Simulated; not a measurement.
# Ag2Cd4Al2S8, LDA: a self-consistent calculation at fixed positions

Program: an electronic-structure code (development build), plane waves with its own PAW datasets. The cell is a known structure type with other elements put in, at an estimated volume. It was generated, and needn't be a real material.

## Input

Lengths are in Å, energies in eV and positions fractional. Keys for the starting density, mixing and convergence are left out.

```yaml
crystal:
  lattice:
    - [8.050995, 0.0, 0.0]
    - [0.0, 6.863945, 0.0]
    - [0.0, 0.0, 6.52962]
  atoms:
    - { symbol: Ag, position: [0.0, 0.33896, 0.50805] }
    - { symbol: Ag, position: [0.5, 0.66104, 0.00805] }
    - { symbol: Cd, position: [0.25226, 0.82638, 0.51089] }
    - { symbol: Cd, position: [0.24774, 0.17362, 0.01089] }
    - { symbol: Cd, position: [0.74774, 0.82638, 0.51089] }
    - { symbol: Cd, position: [0.75226, 0.17362, 0.01089] }
    - { symbol: Al, position: [0.5, 0.32571, 0.50781] }
    - { symbol: Al, position: [0.0, 0.67429, 0.00781] }
    - { symbol: S, position: [0.26431, 0.1725, 0.3949] }
    - { symbol: S, position: [0.23569, 0.8275, 0.8949] }
    - { symbol: S, position: [0.73569, 0.1725, 0.3949] }
    - { symbol: S, position: [0.76431, 0.8275, 0.8949] }
    - { symbol: S, position: [0.0, 0.6778, 0.3619] }
    - { symbol: S, position: [0.5, 0.3222, 0.8619] }
    - { symbol: S, position: [0.5, 0.6394, 0.3949] }
    - { symbol: S, position: [0.0, 0.3606, 0.8949] }
kpoints:
  mp_grid: { grid: [3, 3, 3], shift: [0.5, 0.5, 0.0] }
magnetization:
  spin_polarized: false
scf:
  occupations: { method: fermi_dirac }
  lower_state_search: "off"
hamiltonian:
  pseudopotentials: { kind: paw }
  xc: lda
basis:
  ecutwfc: 420
```

## Result

- Free energy: -55380.7629 eV per cell, -3461.2977 eV per atom (its zero depends on the PAW datasets)
- Energy extrapolated to zero smearing: -55380.7629 eV per cell
- Valence electrons: 172
- k-points at the start of the run: 8
- Spin: not polarised

Electrons near each atom are the smooth valence density's integral over a sphere (radii in Å: Ag 1.40, Cd 1.40, Al 1.40, S 1.32). The spheres may overlap, only waves up to 11 Å⁻¹ are summed, and the values aren't ionic charges.

| Atom | Electrons |
|---|---|
| Ag 1 | 18.10 |
| Ag 2 | 18.10 |
| Cd 3 | 18.85 |
| Cd 4 | 18.85 |
| Cd 5 | 18.85 |
| Cd 6 | 18.85 |
| Al 7 | 2.38 |
| Al 8 | 2.38 |
| S 9 | 5.41 |
| S 10 | 5.41 |
| S 11 | 5.41 |
| S 12 | 5.41 |
| S 13 | 5.43 |
| S 14 | 5.43 |
| S 15 | 5.42 |
| S 16 | 5.42 |

Long-wave Fourier components of the smooth valence density, as its integral over the cell times exp(-iG·r), in electrons:

| h k l | d, Å | Re | Im |
|---|---|---|---|
| 0 1 0 | 6.864 | 11.8 | 0.00 |
| 1 1 0 | 5.223 | 0.00 | -23.1 |
| 1 -1 0 | 5.223 | 0.00 | 23.1 |
| 1 0 1 | 5.071 | -25.8 | 1.06 |
| 1 0 -1 | 5.071 | -25.8 | -1.06 |
| 0 1 1 | 4.731 | -1.91 | -27.7 |
| 0 1 -1 | 4.731 | 1.91 | -27.7 |
| 1 1 1 | 4.079 | 14.1 | -0.78 |
| 1 1 -1 | 4.079 | 14.1 | 0.78 |
| 1 -1 1 | 4.079 | 14.1 | -0.78 |
| 1 -1 -1 | 4.079 | 14.1 | 0.78 |
| 2 0 0 | 4.026 | -30.5 | 0.00 |
| 2 1 0 | 3.472 | -55.5 | 0.00 |
| 2 -1 0 | 3.472 | -55.5 | 0.00 |

This state isn't known to be the ground state.
